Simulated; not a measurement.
# Sn2S4, r2SCAN: a self-consistent calculation at fixed positions

Program: an electronic-structure code (development build), plane waves with its own PAW datasets. The cell is a known structure type with other elements put in, at an estimated volume, with no exact symmetry. It was generated, and needn't be a real material.

## Input

Lengths are in Å, energies in eV and positions fractional. Keys for the starting density, mixing and convergence are left out.

```yaml
crystal:
  lattice:
    - [5.36632336, 2.975474, 0.05173973]
    - [-1.86708008, 3.11110361, -0.01281097]
    - [3.66598123, -0.06194924, 5.3096722]
  atoms:
    - { symbol: Sn, position: [0.967468, 0.975323, 0.030242] }
    - { symbol: Sn, position: [0.532978, 0.397138, 0.968255] }
    - { symbol: S, position: [0.197879, 0.106312, 0.268751] }
    - { symbol: S, position: [0.718218, 0.523176, 0.284543] }
    - { symbol: S, position: [0.31697, 0.324448, 0.717513] }
    - { symbol: S, position: [0.820324, 0.818312, 0.722144] }
kpoints:
  mp_grid: { grid: [4, 5, 4], shift: [0.0, 0.5, 0.5] }
magnetization:
  spin_polarized: false
scf:
  occupations: { method: cold, width: 0.281 }
  lower_state_search: "off"
hamiltonian:
  pseudopotentials: { kind: paw }
  xc: r2scan
basis:
  ecutwfc: 500
```

## Result

- Free energy: -15701.3794 eV per cell, -2616.8966 eV per atom (its zero depends on the PAW datasets)
- Energy extrapolated to zero smearing: -15701.3794 eV per cell
- Valence electrons: 52
- k-points at the start of the run: 40
- Spin: not polarised

Electrons near each atom are the smooth valence density's integral over a sphere (radii in Å: Sn 1.40, S 1.32). The spheres may overlap, only waves up to 11 Å⁻¹ are summed, and the values aren't ionic charges.

| Atom | Electrons |
|---|---|
| Sn 1 | 12.51 |
| Sn 2 | 12.34 |
| S 3 | 5.37 |
| S 4 | 5.56 |
| S 5 | 5.33 |
| S 6 | 5.49 |

Long-wave Fourier components of the smooth valence density, as the integral over the cell of the density times exp(-iG·r), in electrons:

| h k l | d, Å | Re | Im |
|---|---|---|---|
| 1 0 1 | 5.341 | 0.20 | -0.59 |
| 0 0 1 | 5.277 | 18.9 | 0.07 |
| 1 0 0 | 5.263 | 0.65 | 4.54 |
| 0 1 -1 | 3.437 | 2.42 | -1.19 |
| 0 1 0 | 3.422 | 0.93 | -5.49 |
| 1 -1 1 | 3.169 | 9.15 | -3.22 |
| 1 1 0 | 3.075 | 10.9 | 5.28 |
| 1 0 2 | 3.074 | -1.07 | -2.96 |
| 2 0 1 | 3.066 | 10.8 | 0.79 |
| 1 0 -1 | 3.029 | 0.03 | 6.54 |
| 1 -1 2 | 2.735 | 8.15 | -3.48 |
| 1 -1 0 | 2.699 | 19.0 | -8.33 |
| 2 0 2 | 2.671 | 22.3 | -1.07 |
| 1 1 1 | 2.660 | 6.30 | 3.59 |

This state isn't known to be the ground state.
